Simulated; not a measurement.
# SbC6N6, r2SCAN: a self-consistent calculation at fixed positions

Program: an electronic-structure code (development build), plane waves with its own PAW datasets. The system is an isolated atom, molecule or cluster in a periodic box.

## Input

Lengths are in Å, energies in eV and positions fractional. Keys for the starting density, mixing and convergence are left out.

```yaml
crystal:
  lattice:
    - [16.87008, 0.0, 0.0]
    - [0.0, 16.844415, 0.0]
    - [0.0, 0.0, 16.689292]
  atoms:
    - { symbol: Sb, position: [0.502832128, 0.499741321, 0.501300254] }
    - { symbol: C, position: [0.546428708, 0.454691711, 0.608974665] }
    - { symbol: "N", position: [0.571138729, 0.428444333, 0.670292367] }
    - { symbol: C, position: [0.390536372, 0.513414378, 0.552881008] }
    - { symbol: "N", position: [0.326174328, 0.521553043, 0.579637071] }
    - { symbol: C, position: [0.461738157, 0.545590188, 0.39142303] }
    - { symbol: "N", position: [0.437731633, 0.564884169, 0.329707633] }
    - { symbol: C, position: [0.620133612, 0.482990723, 0.454772447] }
    - { symbol: "N", position: [0.673825672, 0.471801949, 0.425370658] }
    - { symbol: C, position: [0.47189384, 0.385630177, 0.468578863] }
    - { symbol: "N", position: [0.446724801, 0.326671298, 0.448978775] }
    - { symbol: C, position: [0.532843456, 0.615325622, 0.547277599] }
    - { symbol: "N", position: [0.552396819, 0.673328702, 0.550863447] }
kpoints:
  mp_grid: { grid: [1, 1, 1], shift: [0.0, 0.0, 0.0] }
magnetization:
  spin_polarized: false
scf:
  occupations: { method: fermi_dirac }
  lower_state_search: "off"
hamiltonian:
  pseudopotentials: { kind: paw }
  xc: r2scan
basis:
  ecutwfc: 500
```

## Result

- Free energy: -10300.0529 eV per cell, -792.3118 eV per atom (its zero depends on the PAW datasets)
- Energy extrapolated to zero smearing: -10299.9171 eV per cell
- Valence electrons: 69
- k-points at the start of the run: 1
- Spin: not polarised

Electrons near each atom are the smooth valence density's integral over a sphere (radii in Å: Sb 1.40, C 1.06, N 1.02). The spheres may overlap, only waves up to 11 Å⁻¹ are summed, and the values aren't ionic charges.

| Atom | Electrons |
|---|---|
| Sb 1 | 13.62 |
| C 2 | 4.56 |
| N 3 | 5.09 |
| C 4 | 4.59 |
| N 5 | 5.11 |
| C 6 | 4.69 |
| N 7 | 5.19 |
| C 8 | 5.12 |
| N 9 | 5.50 |
| C 10 | 4.82 |
| N 11 | 5.26 |
| C 12 | 5.18 |
| N 13 | 5.54 |

Long-wave Fourier components of the smooth valence density, as its integral over the cell times exp(-iG·r), in electrons:

| h k l | d, Å | Re | Im |
|---|---|---|---|
| 1 0 0 | 16.870 | -58.5 | 0.99 |
| 0 1 0 | 16.844 | -59.0 | -0.49 |
| 0 0 1 | 16.689 | -58.4 | 0.79 |
| 1 1 0 | 11.920 | 49.6 | -0.59 |
| 1 -1 0 | 11.920 | 49.0 | -1.11 |
| 1 0 1 | 11.864 | 49.0 | -1.45 |
| 1 0 -1 | 11.864 | 50.1 | -0.29 |
| 0 1 1 | 11.856 | 49.7 | -0.19 |
| 0 1 -1 | 11.856 | 49.6 | 1.06 |
| 1 1 1 | 9.700 | -41.4 | 1.02 |
| 1 1 -1 | 9.700 | -40.1 | 0.05 |
| 1 -1 1 | 9.700 | -42.3 | 1.40 |
| 1 -1 -1 | 9.700 | -42.1 | 0.65 |
| 2 0 0 | 8.435 | 35.8 | -1.38 |

This state isn't known to be the ground state.
